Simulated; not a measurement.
# LuSb, a composed functional: a self-consistent calculation at fixed positions

Program: an electronic-structure code (development build), plane waves with its own PAW datasets. The cell is a known structure type with other elements put in, at an estimated volume. It was generated, and needn't be a real material.

## Input

Lengths are in Å, energies in eV and positions fractional. Keys for the starting density, mixing and convergence are left out.

```yaml
crystal:
  lattice:
    - [0.0, 3.126937, 3.126937]
    - [3.126937, 0.0, 3.126937]
    - [3.126937, 3.126937, 0.0]
  atoms:
    - { symbol: Lu, position: [0.0, 0.0, 0.0] }
    - { symbol: Sb, position: [0.5, 0.5, 0.5] }
kpoints:
  mp_grid: { grid: [5, 5, 5], shift: [0.0, 0.0, 0.0] }
magnetization:
  spin_polarized: false
scf:
  occupations: { method: fermi_dirac }
  lower_state_search: "off"
hamiltonian:
  pseudopotentials: { kind: paw }
  xc:
    exchange: { pbe: { weight: 1.0, kappa: 0.553, mu: 0.2423 } }
    correlation: pbesol
basis:
  ecutwfc: 420
```

## Result

- Free energy: -21271.7598 eV per cell, -10635.8799 eV per atom (its zero depends on the PAW datasets)
- Energy extrapolated to zero smearing: -21271.7547 eV per cell
- Valence electrons: 40
- k-points at the start of the run: 10
- Spin: not polarised

Electrons near each atom are the smooth valence density's integral over a sphere (radii in Å: Lu 1.40, Sb 1.40). The spheres may overlap, only waves up to 11 Å⁻¹ are summed, and the values aren't ionic charges.

| Atom | Electrons |
|---|---|
| Lu 1 | 22.73 |
| Sb 2 | 13.30 |

Long-wave Fourier components of the smooth valence density, as its integral over the cell times exp(-iG·r), in electrons:

| h k l | d, Å | Re | Im |
|---|---|---|---|
| 0 0 1 | 3.611 | 8.53 | 0.00 |
| 0 1 0 | 3.611 | 8.53 | 0.00 |
| 1 0 0 | 3.611 | 8.53 | 0.00 |
| 1 1 1 | 3.611 | 8.53 | 0.00 |
| 0 1 1 | 3.127 | 26.7 | 0.00 |
| 1 0 1 | 3.127 | 26.7 | 0.00 |
| 1 1 0 | 3.127 | 26.7 | 0.00 |
| 0 1 -1 | 2.211 | 20.4 | 0.00 |
| 1 0 -1 | 2.211 | 20.4 | 0.00 |
| 1 1 2 | 2.211 | 20.4 | 0.00 |
| 1 -1 0 | 2.211 | 20.4 | 0.00 |
| 1 2 1 | 2.211 | 20.4 | 0.00 |
| 2 1 1 | 2.211 | 20.4 | 0.00 |
| 1 1 -1 | 1.886 | 6.46 | 0.00 |

This state isn't known to be the ground state.
